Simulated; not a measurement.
# Mo2Te2Co2, a composed functional: a self-consistent calculation at fixed positions

Program: an electronic-structure code (development build), plane waves with its own PAW datasets. The cell is strained, with displaced atoms. It was generated, and needn't be a real material.

## Input

Lengths are in Å, energies in eV and positions fractional. Keys for the starting density, mixing and convergence are left out.

```yaml
crystal:
  lattice:
    - [5.176894, 0.101406, 0.023538]
    - [0.097708, 5.168649, 0.049901]
    - [0.039699, 0.087348, 9.013716]
  atoms:
    - { symbol: Mo, position: [0.021303, 0.009149, 0.561813] }
    - { symbol: Mo, position: [0.505389, 0.525365, 0.438607] }
    - { symbol: Te, position: [0.984806, 0.982323, 0.018077] }
    - { symbol: Te, position: [0.554896, 0.484375, 0.983718] }
    - { symbol: Co, position: [0.007925, 0.503585, 0.260476] }
    - { symbol: Co, position: [0.494481, 0.011082, 0.723399] }
kpoints:
  mp_grid: { grid: [4, 4, 2], shift: [0.0, 0.5, 0.5] }
magnetization:
  spin_polarized: false
scf:
  occupations: { method: methfessel_paxton, width: 0.016 }
  lower_state_search: "off"
hamiltonian:
  pseudopotentials: { kind: paw }
  xc: { exchange: r2scan, correlation: pbesol }
basis:
  ecutwfc: 500
```

## Result

- Free energy: -34209.2440 eV per cell, -5701.5407 eV per atom (its zero depends on the PAW datasets)
- Energy extrapolated to zero smearing: -34209.2442 eV per cell
- Valence electrons: 94
- k-points at the start of the run: 16
- Spin: not polarised

Electrons near each atom are the smooth valence density's integral over a sphere (radii in Å: Mo 1.40, Te 1.40, Co 1.39). The spheres may overlap, only waves up to 11 Å⁻¹ are summed, and the values aren't ionic charges.

| Atom | Electrons |
|---|---|
| Mo 1 | 11.92 |
| Mo 2 | 11.90 |
| Te 3 | 13.82 |
| Te 4 | 13.81 |
| Co 5 | 15.79 |
| Co 6 | 15.82 |

Long-wave Fourier components of the smooth valence density, as its integral over the cell times exp(-iG·r), in electrons:

| h k l | d, Å | Re | Im |
|---|---|---|---|
| 0 0 1 | 9.012 | 1.90 | -0.33 |
| 1 0 0 | 5.174 | 0.59 | 3.20 |
| 0 1 0 | 5.165 | 0.06 | 0.58 |
| 0 1 1 | 4.519 | 0.84 | 33.4 |
| 0 0 2 | 4.506 | 10.5 | -3.21 |
| 1 0 1 | 4.503 | 2.36 | -17.4 |
| 1 0 -1 | 4.471 | 2.07 | 30.1 |
| 0 1 -1 | 4.445 | -4.04 | -34.6 |
| 1 1 0 | 3.728 | 11.8 | -2.47 |
| 1 -1 0 | 3.587 | 10.9 | -5.46 |
| 1 1 1 | 3.469 | 8.83 | 2.57 |
| 0 1 2 | 3.428 | -0.53 | -21.4 |
| 1 1 -1 | 3.421 | 6.70 | 2.46 |
| 1 0 2 | 3.412 | -1.77 | -4.88 |

This state isn't known to be the ground state.
